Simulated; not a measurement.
# V2N2, PBEsol with spin-orbit coupling: a self-consistent calculation at fixed positions

Program: an electronic-structure code (development build), plane waves with its own PAW datasets. The cell is strained, with displaced atoms. It was generated, and needn't be a real material.

## Input

Lengths are in Å, energies in eV and positions fractional. Keys for the starting density, mixing and convergence are left out.

```yaml
crystal:
  lattice:
    - [-2.034095, 0.004425, 1.972148]
    - [2.079697, -0.027256, 2.01775]
    - [-0.031681, 4.064603, -0.022831]
  atoms:
    - { symbol: V, position: [0.000528, 0.010196, 0.507591], spin: 2, spin_axis: [-0.00779, 0.99995, -0.00562] }
    - { symbol: V, position: [0.468884, 0.526458, 0.012505], spin: 2, spin_axis: [-0.00779, 0.99995, -0.00562] }
    - { symbol: "N", position: [0.973789, 0.008335, 0.981] }
    - { symbol: "N", position: [0.491938, 0.521316, 0.501845] }
kpoints:
  mp_grid: { grid: [6, 6, 5], shift: [0.0, 0.5, 0.5] }
magnetization:
  noncollinear: true
  spin_orbit: true
scf:
  occupations: { method: fermi_dirac }
hamiltonian:
  pseudopotentials: { kind: paw_fr }
  xc: pbesol
basis:
  ecutwfc: 420
```

## Result

- Free energy: -6532.2969 eV per cell, -1633.0742 eV per atom (its zero depends on the PAW datasets)
- Energy extrapolated to zero smearing: -6532.2457 eV per cell
- Valence electrons: 36
- k-points at the start of the run: 180
- Spin: spinor wavefunctions, with every site's spin moment under 0.01 μB

Electrons near each atom are the smooth valence density's integral over a sphere (radii in Å: V 1.40, N 1.02). The spheres may overlap, only waves up to 11 Å⁻¹ are summed, and the values aren't ionic charges.

| Atom | Electrons |
|---|---|
| V 1 | 13.40 |
| V 2 | 13.36 |
| N 3 | 5.15 |
| N 4 | 5.14 |

Long-wave Fourier components of the smooth valence density, as its integral over the cell times exp(-iG·r), in electrons:

| h k l | d, Å | Re | Im |
|---|---|---|---|
| 0 0 1 | 4.064 | -0.05 | 0.22 |
| 0 1 0 | 2.896 | 0.12 | 1.11 |
| 1 0 0 | 2.832 | 0.11 | -1.23 |
| 0 1 -1 | 2.380 | -8.37 | -0.10 |
| 0 1 1 | 2.338 | -8.00 | 2.21 |
| 1 0 1 | 2.326 | -8.24 | 0.42 |
| 1 0 -1 | 2.321 | -7.91 | -1.85 |
| 1 -1 0 | 2.056 | 15.6 | 3.31 |
| 0 0 2 | 2.032 | 15.7 | -1.00 |
| 1 1 0 | 1.994 | 15.4 | -0.15 |
| 1 -1 1 | 1.846 | -0.28 | 1.66 |
| 1 -1 -1 | 1.824 | -0.42 | 1.43 |
| 1 1 -1 | 1.798 | -0.02 | 0.73 |
| 1 1 1 | 1.783 | -0.01 | 0.87 |

This state isn't known to be the ground state.
